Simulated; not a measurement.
# Sn2Zr2O12, a composed functional: a self-consistent calculation at fixed positions

Program: an electronic-structure code (development build), plane waves with its own PAW datasets. The cell is a known structure type with other elements put in, at an estimated volume. It was generated, and needn't be a real material.

## Input

Lengths are in Å, energies in eV and positions fractional. Keys for the starting density, mixing and convergence are left out.

```yaml
crystal:
  lattice:
    - [6.221373, 0.0, 0.0]
    - [0.0, 4.940195, 0.0]
    - [-2.701323, 0.0, 5.999792]
  atoms:
    - { symbol: Sn, position: [0.75, 0.031, 0.25] }
    - { symbol: Sn, position: [0.25, 0.969, 0.75] }
    - { symbol: Zr, position: [0.75, 0.48265, 0.75] }
    - { symbol: Zr, position: [0.25, 0.51735, 0.25] }
    - { symbol: O, position: [0.6795, 0.205, 0.9173] }
    - { symbol: O, position: [0.8205, 0.205, 0.5827] }
    - { symbol: O, position: [0.3205, 0.795, 0.0827] }
    - { symbol: O, position: [0.1795, 0.795, 0.4173] }
    - { symbol: O, position: [0.9184, 0.6849, 0.0332] }
    - { symbol: O, position: [0.5816, 0.6849, 0.4668] }
    - { symbol: O, position: [0.0816, 0.3151, 0.9668] }
    - { symbol: O, position: [0.4184, 0.3151, 0.5332] }
    - { symbol: O, position: [0.5101, 0.6842, 0.8082] }
    - { symbol: O, position: [0.9899, 0.6842, 0.6918] }
    - { symbol: O, position: [0.4899, 0.3158, 0.1918] }
    - { symbol: O, position: [0.0101, 0.3158, 0.3082] }
kpoints:
  mp_grid: { grid: [3, 4, 3], shift: [0.0, 0.5, 0.0] }
magnetization:
  spin_polarized: false
scf:
  occupations: { method: fermi_dirac }
  lower_state_search: "off"
hamiltonian:
  pseudopotentials: { kind: paw }
  xc: { exchange: r2scan, correlation: pbe }
basis:
  ecutwfc: 500
```

## Result

- Free energy: -27268.6817 eV per cell, -1704.2926 eV per atom (its zero depends on the PAW datasets)
- Energy extrapolated to zero smearing: -27268.3816 eV per cell
- Valence electrons: 124
- k-points at the start of the run: 10
- Spin: not polarised

Electrons near each atom are the smooth valence density's integral over a sphere (radii in Å: Sn 1.40, Zr 1.40, O 0.95). The spheres may overlap, only waves up to 11 Å⁻¹ are summed, and the values aren't ionic charges.

| Atom | Electrons |
|---|---|
| Sn 1 | 12.02 |
| Sn 2 | 12.02 |
| Zr 3 | 11.52 |
| Zr 4 | 11.52 |
| O 5 | 5.62 |
| O 6 | 5.62 |
| O 7 | 5.62 |
| O 8 | 5.62 |
| O 9 | 5.58 |
| O 10 | 5.58 |
| O 11 | 5.58 |
| O 12 | 5.58 |
| O 13 | 5.62 |
| O 14 | 5.62 |
| O 15 | 5.62 |
| O 16 | 5.62 |

Long-wave Fourier components of the smooth valence density, as its integral over the cell times exp(-iG·r), in electrons:

| h k l | d, Å | Re | Im |
|---|---|---|---|
| 1 0 -1 | 5.366 | 7.72 | 0.00 |
| 0 1 0 | 4.940 | -7.56 | 0.00 |
| 0 1 1 | 3.814 | -5.93 | 0.00 |
| 0 1 -1 | 3.814 | 5.93 | 0.00 |
| 1 1 0 | 3.725 | 12.5 | 0.00 |
| 1 -1 0 | 3.725 | -12.5 | 0.00 |
| 1 1 -1 | 3.635 | -35.0 | 0.00 |
| 1 -1 -1 | 3.635 | -35.0 | 0.00 |
| 1 0 1 | 3.471 | -1.55 | 0.00 |
| 0 0 2 | 3.000 | -15.8 | 0.00 |
| 1 1 1 | 2.840 | 18.5 | 0.00 |
| 1 -1 1 | 2.840 | 18.5 | 0.00 |
| 2 0 0 | 2.837 | -11.3 | 0.00 |
| 1 1 -2 | 2.723 | -12.4 | 0.00 |

This state isn't known to be the ground state.
